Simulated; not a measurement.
# CY2, r2SCAN: a self-consistent calculation at fixed positions

Program: an electronic-structure code (development build), plane waves with its own PAW datasets. The cell is a slab in vacuum. It was generated, and needn't be a real material.

## Input

Lengths are in Å, energies in eV and positions fractional. Keys for the starting density, mixing and convergence are left out.

```yaml
crystal:
  lattice:
    - [6.32756, 0.0, 0.0]
    - [-1.004925, 3.482087, 0.0]
    - [0.0, 0.0, 14.99074]
  atoms:
    - { symbol: C, position: [0.986468, 0.069572, 0.023659] }
    - { symbol: "Y", position: [0.736773, 0.449994, 0.075564] }
    - { symbol: "Y", position: [0.148186, 0.136259, 0.18328] }
kpoints:
  mp_grid: { grid: [3, 5, 1], shift: [0.0, 0.0, 0.0] }
magnetization:
  spin_polarized: false
scf:
  occupations: { method: fermi_dirac }
  lower_state_search: "off"
hamiltonian:
  pseudopotentials: { kind: paw }
  xc: r2scan
basis:
  ecutwfc: 500
```

## Result

- Free energy: -7965.9419 eV per cell, -2655.3140 eV per atom (its zero depends on the PAW datasets)
- Energy extrapolated to zero smearing: -7965.8625 eV per cell
- Valence electrons: 26
- k-points at the start of the run: 8
- Spin: not polarised

Electrons near each atom are the smooth valence density's integral over a sphere (radii in Å: C 1.06, Y 1.40). The spheres may overlap, only waves up to 11 Å⁻¹ are summed, and the values aren't ionic charges.

| Atom | Electrons |
|---|---|
| C 1 | 3.30 |
| Y 2 | 8.79 |
| Y 3 | 8.76 |

Long-wave Fourier components of the smooth valence density, as its integral over the cell times exp(-iG·r), in electrons:

| h k l | d, Å | Re | Im |
|---|---|---|---|
| 0 0 1 | 14.991 | 17.7 | -15.0 |
| 0 0 2 | 7.495 | 2.81 | -15.8 |
| 1 0 0 | 6.079 | 8.35 | 2.05 |
| 1 0 1 | 5.634 | 3.09 | 0.13 |
| 1 0 -1 | 5.634 | 7.37 | 9.68 |
| 0 0 3 | 4.997 | -3.53 | -6.94 |
| 1 0 2 | 4.722 | 1.70 | 4.69 |
| 1 0 -2 | 4.722 | -1.72 | 12.6 |
| 1 0 3 | 3.860 | 7.14 | 6.63 |
| 1 0 -3 | 3.860 | -9.46 | 5.90 |
| 0 0 4 | 3.748 | -0.56 | -1.25 |
| 0 1 0 | 3.482 | 0.76 | -7.32 |
| 1 -1 0 | 3.464 | 6.79 | -4.70 |
| 0 1 1 | 3.392 | -5.77 | -5.70 |

This state isn't known to be the ground state.
